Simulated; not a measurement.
# As2I6, r2SCAN: a self-consistent calculation at fixed positions

Program: an electronic-structure code (development build), plane waves with its own PAW datasets. The cell is a slab in vacuum. It was generated, and needn't be a real material.

## Input

Lengths are in Å, energies in eV and positions fractional. Keys for the starting density, mixing and convergence are left out.

```yaml
crystal:
  lattice:
    - [7.416579, 0.0, 0.0]
    - [-3.850357, 7.581763, 0.0]
    - [0.0, 0.0, 14.669772]
  atoms:
    - { symbol: As, position: [0.223303, 0.574344, 0.027755] }
    - { symbol: As, position: [0.063463, 0.237161, 0.27799] }
    - { symbol: I, position: [0.190914, 0.178069, 0.128618] }
    - { symbol: I, position: [0.660023, 0.098196, 0.266805] }
    - { symbol: I, position: [0.106425, 0.024647, 0.399187] }
    - { symbol: I, position: [0.08936, 0.649024, 0.182271] }
    - { symbol: I, position: [0.616943, 0.731454, 0.043699] }
    - { symbol: I, position: [0.559076, 0.567483, 0.329174] }
kpoints:
  mp_grid: { grid: [3, 3, 1], shift: [0.5, 0.5, 0.0] }
magnetization:
  spin_polarized: false
scf:
  occupations: { method: cold, width: 0.0206 }
  lower_state_search: "off"
hamiltonian:
  pseudopotentials: { kind: paw }
  xc: r2scan
basis:
  ecutwfc: 500
```

## Result

- Free energy: -54896.2048 eV per cell, -6862.0256 eV per atom (its zero depends on the PAW datasets)
- Energy extrapolated to zero smearing: -54896.2055 eV per cell
- Valence electrons: 132
- k-points at the start of the run: 5
- Spin: not polarised

Electrons near each atom are the smooth valence density's integral over a sphere (radii in Å: As 1.40, I 1.40). The spheres may overlap, only waves up to 11 Å⁻¹ are summed, and the values aren't ionic charges.

| Atom | Electrons |
|---|---|
| As 1 | 13.62 |
| As 2 | 13.75 |
| I 3 | 15.07 |
| I 4 | 15.02 |
| I 5 | 15.03 |
| I 6 | 14.97 |
| I 7 | 15.00 |
| I 8 | 14.97 |

Long-wave Fourier components of the smooth valence density, as its integral over the cell times exp(-iG·r), in electrons:

| h k l | d, Å | Re | Im |
|---|---|---|---|
| 0 0 1 | 14.670 | 22.9 | -89.4 |
| 0 1 0 | 7.582 | -1.71 | 1.40 |
| 0 0 2 | 7.335 | -16.6 | -4.02 |
| 0 1 1 | 6.735 | -31.0 | 14.2 |
| 0 1 -1 | 6.735 | -8.08 | 22.2 |
| 1 -1 0 | 6.711 | 24.9 | 25.2 |
| 1 0 0 | 6.613 | 11.0 | -21.3 |
| 1 -1 1 | 6.103 | 2.57 | 6.74 |
| 1 -1 -1 | 6.103 | -21.9 | 32.4 |
| 1 0 1 | 6.029 | -13.4 | -22.9 |
| 1 0 -1 | 6.029 | 6.38 | -0.33 |
| 0 1 2 | 5.272 | 0.42 | 36.5 |
| 0 1 -2 | 5.272 | -16.2 | 16.3 |
| 1 -1 2 | 4.951 | 16.9 | 18.1 |

This state isn't known to be the ground state.
